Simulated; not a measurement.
# SrSnHGa, PBE: a self-consistent calculation at fixed positions

Program: an electronic-structure code (development build), plane waves with its own PAW datasets. The cell matches entry 4124022 of the Crystallography Open Database, at 1.032 times its volume per atom.

## Input

Lengths are in Å, energies in eV and positions fractional. Keys for the starting density, mixing and convergence are left out.

```yaml
crystal:
  lattice:
    - [4.530728, 0.0, 0.0]
    - [-2.265364, 3.923731, 0.0]
    - [0.0, 0.0, 5.246585]
  atoms:
    - { symbol: Sr, position: [0.0, 0.0, 0.0] }
    - { symbol: Sn, position: [0.3333, 0.6667, 0.4521] }
    - { symbol: H, position: [0.6667, 0.3333, 0.9366] }
    - { symbol: Ga, position: [0.6667, 0.3333, 0.6006] }
kpoints:
  mp_grid: { grid: [5, 5, 4], shift: [0.0, 0.0, 0.0] }
magnetization:
  spin_polarized: false
scf:
  occupations: { method: fermi_dirac }
  lower_state_search: "off"
hamiltonian:
  pseudopotentials: { kind: paw }
  xc: pbe
basis:
  ecutwfc: 420
```

## Result

- Free energy: -13369.0894 eV per cell, -3342.2724 eV per atom (its zero depends on the PAW datasets)
- Energy extrapolated to zero smearing: -13369.0860 eV per cell
- Valence electrons: 38
- k-points at the start of the run: 33
- Spin: not polarised

Electrons near each atom are the smooth valence density's integral over a sphere (radii in Å: Sr 1.40, Sn 1.40, H 0.66, Ga 1.40). The spheres may overlap, only waves up to 11 Å⁻¹ are summed, and the values aren't ionic charges.

| Atom | Electrons |
|---|---|
| Sr 1 | 7.98 |
| Sn 2 | 12.33 |
| H 3 | 0.65 |
| Ga 4 | 12.06 |

Long-wave Fourier components of the smooth valence density, as its integral over the cell times exp(-iG·r), in electrons:

| h k l | d, Å | Re | Im |
|---|---|---|---|
| 0 0 1 | 5.247 | -11.9 | 3.63 |
| 1 0 0 | 3.924 | -4.62 | 0.98 |
| 0 1 0 | 3.924 | -4.62 | -0.98 |
| 1 -1 0 | 3.924 | -4.63 | -0.98 |
| 1 0 1 | 3.142 | 5.08 | -0.51 |
| 1 0 -1 | 3.142 | 19.5 | 2.70 |
| 0 1 1 | 3.142 | 19.5 | -2.70 |
| 0 1 -1 | 3.142 | 5.08 | 0.51 |
| 1 -1 1 | 3.142 | 19.5 | -2.70 |
| 1 -1 -1 | 3.142 | 5.09 | 0.51 |
| 0 0 2 | 2.623 | 12.8 | -3.53 |
| 1 1 0 | 2.265 | 17.2 | 0.00 |
| 2 -1 0 | 2.265 | 17.2 | 0.00 |
| 1 -2 0 | 2.265 | 17.2 | 0.00 |

This state isn't known to be the ground state.
